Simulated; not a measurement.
# CrCl6Mg, a composed functional: a self-consistent calculation at fixed positions

Program: an electronic-structure code (development build), plane waves with its own PAW datasets. The cell is a known structure type with other elements put in, at an estimated volume. It was generated, and needn't be a real material.

## Input

Lengths are in Å, energies in eV and positions fractional. Keys for the starting density, mixing and convergence are left out.

```yaml
crystal:
  lattice:
    - [6.472646, 0.0, 0.0]
    - [-3.236323, 5.605482, 0.0]
    - [0.0, -3.736984, 5.569959]
  atoms:
    - { symbol: Cr, position: [0.0, 0.0, 0.0] }
    - { symbol: Cl, position: [0.245, 0.9, 0.76] }
    - { symbol: Cl, position: [0.86, 0.105, 0.76] }
    - { symbol: Cl, position: [0.655, 0.515, 0.76] }
    - { symbol: Cl, position: [0.755, 0.1, 0.24] }
    - { symbol: Cl, position: [0.14, 0.895, 0.24] }
    - { symbol: Cl, position: [0.345, 0.485, 0.24] }
    - { symbol: Mg, position: [0.5, 0.0, 0.5] }
kpoints:
  mp_grid: { grid: [4, 4, 3], shift: [0.0, 0.0, 0.0] }
magnetization:
  spin_polarized: false
scf:
  occupations: { method: tetrahedron }
  lower_state_search: "off"
hamiltonian:
  pseudopotentials: { kind: paw }
  xc: { exchange: r2scan, correlation: pbe }
basis:
  ecutwfc: 500
```

## Result

- Free energy: -11819.8680 eV per cell, -1477.4835 eV per atom (its zero depends on the PAW datasets)
- Valence electrons: 66
- k-points at the start of the run: 26
- Spin: not polarised

Electrons near each atom are the smooth valence density's integral over a sphere (radii in Å: Cr 1.40, Cl 1.28, Mg 1.40). The spheres may overlap, only waves up to 11 Å⁻¹ are summed, and the values aren't ionic charges.

| Atom | Electrons |
|---|---|
| Cr 1 | 13.18 |
| Cl 2 | 6.24 |
| Cl 3 | 6.24 |
| Cl 4 | 6.24 |
| Cl 5 | 6.24 |
| Cl 6 | 6.24 |
| Cl 7 | 6.24 |
| Mg 8 | 8.93 |

Long-wave Fourier components of the smooth valence density, as its integral over the cell times exp(-iG·r), in electrons:

| h k l | d, Å | Re | Im |
|---|---|---|---|
| 0 0 1 | 5.570 | 5.60 | 0.00 |
| 0 1 -1 | 5.314 | 4.56 | 0.00 |
| 1 0 0 | 5.314 | 4.56 | 0.00 |
| 1 -1 0 | 5.314 | 4.56 | 0.00 |
| 0 1 0 | 4.655 | 25.7 | 0.00 |
| 1 0 -1 | 4.655 | 25.7 | 0.00 |
| 1 -1 1 | 4.655 | 25.7 | 0.00 |
| 1 0 1 | 3.350 | 12.3 | 0.00 |
| 1 -1 -1 | 3.350 | 12.3 | 0.00 |
| 0 1 -2 | 3.350 | 12.3 | 0.00 |
| 1 1 -1 | 3.236 | 6.64 | 0.00 |
| 1 -2 1 | 3.236 | 6.64 | 0.00 |
| 2 -1 0 | 3.236 | 6.64 | 0.00 |
| 0 1 1 | 2.870 | 1.82 | 0.00 |

This state isn't known to be the ground state.
